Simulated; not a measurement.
# Na4H2, r2SCAN: a self-consistent calculation at fixed positions

Program: an electronic-structure code (development build), plane waves with its own PAW datasets. The cell is a known structure type with other elements put in, at an estimated volume, with no exact symmetry. It was generated, and needn't be a real material.

## Input

Lengths are in Å, energies in eV and positions fractional. Keys for the starting density, mixing and convergence are left out.

```yaml
crystal:
  lattice:
    - [3.92114104, -0.0175975, -0.02247234]
    - [-0.01756684, 3.85141864, 0.02656289]
    - [1.53332808, 0.03718291, 6.42608965]
  atoms:
    - { symbol: Na, position: [0.922907, 0.26377, 0.230189] }
    - { symbol: Na, position: [0.086695, 0.788996, 0.766994] }
    - { symbol: Na, position: [0.534964, 0.259275, 0.803202] }
    - { symbol: Na, position: [0.479104, 0.764208, 0.164856] }
    - { symbol: H, position: [0.649312, 0.235908, 0.394158] }
    - { symbol: H, position: [0.380819, 0.750688, 0.607995] }
kpoints:
  mp_grid: { grid: [5, 5, 3], shift: [0.5, 0.5, 0.0] }
magnetization:
  spin_polarized: false
scf:
  occupations: { method: methfessel_paxton, width: 0.2225 }
  lower_state_search: "off"
hamiltonian:
  pseudopotentials: { kind: paw }
  xc: r2scan
basis:
  ecutwfc: 500
```

## Result

- Free energy: -5980.0669 eV per cell, -996.6778 eV per atom (its zero depends on the PAW datasets)
- Energy extrapolated to zero smearing: -5980.0648 eV per cell
- Valence electrons: 38
- k-points at the start of the run: 38
- Spin: not polarised

Electrons near each atom are the smooth valence density's integral over a sphere (radii in Å: Na 1.40, H 0.66). The spheres may overlap, only waves up to 11 Å⁻¹ are summed, and the values aren't ionic charges.

| Atom | Electrons |
|---|---|
| Na 1 | 8.83 |
| Na 2 | 8.80 |
| Na 3 | 8.37 |
| Na 4 | 8.36 |
| H 5 | 0.70 |
| H 6 | 0.69 |

Long-wave Fourier components of the smooth valence density, as its integral over the cell times exp(-iG·r), in electrons:

| h k l | d, Å | Re | Im |
|---|---|---|---|
| 0 0 1 | 6.434 | 7.17 | 0.73 |
| 0 1 0 | 3.851 | 1.43 | -0.22 |
| 1 0 0 | 3.819 | -3.08 | 0.39 |
| 1 0 1 | 3.669 | 2.23 | -0.84 |
| 0 1 1 | 3.325 | -2.01 | 2.37 |
| 0 1 -1 | 3.285 | 2.46 | -0.18 |
| 0 0 2 | 3.217 | -21.2 | -1.98 |
| 1 0 -1 | 2.999 | -8.26 | 0.68 |
| 1 0 2 | 2.792 | -4.37 | 1.29 |
| 1 -1 0 | 2.728 | -8.90 | -0.62 |
| 1 1 0 | 2.696 | 10.0 | -1.65 |
| 1 -1 1 | 2.661 | 21.0 | 2.81 |
| 1 1 1 | 2.652 | -19.9 | 1.97 |
| 0 1 2 | 2.486 | 6.81 | 1.74 |

This state isn't known to be the ground state.
